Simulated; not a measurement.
# Mn6ZnN2Sn, a composed functional: a self-consistent calculation at fixed positions

Program: an electronic-structure code (development build), plane waves with its own PAW datasets. The cell is a stack of two films. It was generated, and needn't be a real material.

## Input

Lengths are in Å, energies in eV and positions fractional. Keys for the starting density, mixing and convergence are left out.

```yaml
crystal:
  lattice:
    - [3.951347, -0.053298, 0.00212]
    - [0.053298, -3.90948, -0.050122]
    - [0.004625, 0.109348, 8.609302]
  atoms:
    - { symbol: Mn, position: [0.163346, 0.057024, 0.315441] }
    - { symbol: Mn, position: [0.720983, 0.540655, 0.326149] }
    - { symbol: Mn, position: [0.217888, 0.577194, 0.117756] }
    - { symbol: Zn, position: [0.645176, 0.130205, 0.098263] }
    - { symbol: "N", position: [0.153543, 0.553577, 0.301798] }
    - { symbol: Sn, position: [0.075419, 0.623145, 0.830691] }
    - { symbol: Mn, position: [0.646054, 0.584022, 0.628566] }
    - { symbol: Mn, position: [0.105356, 0.130347, 0.633585] }
    - { symbol: Mn, position: [0.555551, 0.071333, 0.828124] }
    - { symbol: "N", position: [0.59244, 0.094651, 0.594158] }
kpoints:
  mp_grid: { grid: [5, 5, 2], shift: [0.5, 0.5, 0.0] }
magnetization:
  spin_polarized: false
scf:
  occupations: { method: fermi_dirac }
  lower_state_search: "off"
hamiltonian:
  pseudopotentials: { kind: paw }
  xc: { exchange: { rpw86: 0.57, b88: 0.43 }, correlation: pbe }
basis:
  ecutwfc: 420
```

## Result

- Free energy: -33662.9972 eV per cell, -3366.2997 eV per atom (its zero depends on the PAW datasets)
- Energy extrapolated to zero smearing: -33662.7346 eV per cell
- Valence electrons: 126
- k-points at the start of the run: 26
- Spin: not polarised

Electrons near each atom are the smooth valence density's integral over a sphere (radii in Å: Mn 1.40, Zn 1.40, N 1.02, Sn 1.40). The spheres may overlap, only waves up to 11 Å⁻¹ are summed, and the values aren't ionic charges.

| Atom | Electrons |
|---|---|
| Mn 1 | 14.85 |
| Mn 2 | 15.09 |
| Mn 3 | 15.52 |
| Zn 4 | 11.48 |
| N 5 | 5.45 |
| Sn 6 | 12.66 |
| Mn 7 | 15.05 |
| Mn 8 | 14.98 |
| Mn 9 | 14.85 |
| N 10 | 4.91 |

Long-wave Fourier components of the smooth valence density, as its integral over the cell times exp(-iG·r), in electrons:

| h k l | d, Å | Re | Im |
|---|---|---|---|
| 0 0 1 | 8.607 | -4.27 | 1.02 |
| 0 0 2 | 4.304 | -27.2 | -9.34 |
| 1 0 0 | 3.950 | -0.68 | -1.96 |
| 0 1 0 | 3.908 | -3.32 | -4.45 |
| 0 1 -1 | 3.593 | -1.35 | -7.68 |
| 1 0 1 | 3.592 | -12.2 | -12.4 |
| 1 0 -1 | 3.588 | 2.69 | 0.01 |
| 0 1 1 | 3.524 | 1.93 | 12.6 |
| 0 1 -2 | 2.930 | 7.39 | -5.08 |
| 1 0 2 | 2.913 | -5.87 | 9.52 |
| 1 0 -2 | 2.908 | -5.22 | -0.48 |
| 0 0 3 | 2.869 | 12.3 | 4.79 |
| 0 1 2 | 2.857 | -4.83 | 0.98 |
| 1 1 0 | 2.817 | -4.25 | -1.61 |

This state isn't known to be the ground state.
